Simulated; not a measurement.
# Hg2F6NaBi, r2SCAN: a self-consistent calculation at fixed positions

Program: an electronic-structure code (development build), plane waves with its own PAW datasets. The cell is a known structure type with other elements put in, then strained and with its atoms displaced. It was generated, and needn't be a real material.

## Input

Lengths are in Å, energies in eV and positions fractional. Keys for the starting density, mixing and convergence are left out.

```yaml
crystal:
  lattice:
    - [0.038034, 4.227068, 4.405899]
    - [4.242586, 0.02046, 4.423473]
    - [4.211727, 4.213783, 0.051319]
  atoms:
    - { symbol: Hg, position: [0.2455, 0.246401, 0.249746] }
    - { symbol: Hg, position: [0.741984, 0.752241, 0.741266] }
    - { symbol: F, position: [0.765998, 0.235921, 0.235902] }
    - { symbol: F, position: [0.209469, 0.77632, 0.238376] }
    - { symbol: F, position: [0.228339, 0.765345, 0.769142] }
    - { symbol: F, position: [0.7404, 0.230017, 0.781093] }
    - { symbol: F, position: [0.25717, 0.204938, 0.770952] }
    - { symbol: F, position: [0.747268, 0.765574, 0.249425] }
    - { symbol: Na, position: [0.512313, 0.483928, 0.498302] }
    - { symbol: Bi, position: [0.976149, 0.019204, 0.97687] }
kpoints:
  mp_grid: { grid: [4, 4, 4], shift: [0.0, 0.0, 0.5] }
magnetization:
  spin_polarized: false
scf:
  occupations: { method: cold, width: 0.2098 }
  lower_state_search: "off"
hamiltonian:
  pseudopotentials: { kind: paw }
  xc: r2scan
basis:
  ecutwfc: 500
```

## Result

- Free energy: -46413.0165 eV per cell, -4641.3016 eV per atom (its zero depends on the PAW datasets)
- Energy extrapolated to zero smearing: -46413.0273 eV per cell
- Valence electrons: 106
- k-points at the start of the run: 32
- Spin: not polarised

Electrons near each atom are the smooth valence density's integral over a sphere (radii in Å: Hg 1.40, F 0.96, Na 1.40, Bi 1.40). The spheres may overlap, only waves up to 11 Å⁻¹ are summed, and the values aren't ionic charges.

| Atom | Electrons |
|---|---|
| Hg 1 | 18.51 |
| Hg 2 | 18.50 |
| F 3 | 6.75 |
| F 4 | 6.71 |
| F 5 | 6.76 |
| F 6 | 6.85 |
| F 7 | 6.72 |
| F 8 | 6.71 |
| Na 9 | 8.45 |
| Bi 10 | 13.43 |

Long-wave Fourier components of the smooth valence density, as its integral over the cell times exp(-iG·r), in electrons:

| h k l | d, Å | Re | Im |
|---|---|---|---|
| 1 1 1 | 4.968 | 7.13 | 1.72 |
| 0 1 0 | 4.937 | 9.35 | -1.85 |
| 1 0 0 | 4.910 | 5.22 | 2.39 |
| 0 0 1 | 4.891 | 6.21 | 1.18 |
| 1 1 0 | 4.388 | -1.22 | -0.01 |
| 1 0 1 | 4.210 | -1.16 | -1.73 |
| 0 1 1 | 4.208 | -1.05 | -0.33 |
| 1 2 1 | 3.062 | 29.5 | 2.82 |
| 2 1 1 | 3.050 | 28.9 | 2.64 |
| 0 1 -1 | 3.026 | 29.4 | -3.96 |
| 1 0 -1 | 3.013 | 28.6 | 1.20 |
| 1 1 2 | 2.979 | 28.3 | 4.65 |
| 1 -1 0 | 2.974 | 28.4 | -1.52 |
| 2 2 1 | 2.644 | -1.53 | 0.82 |

This state isn't known to be the ground state.
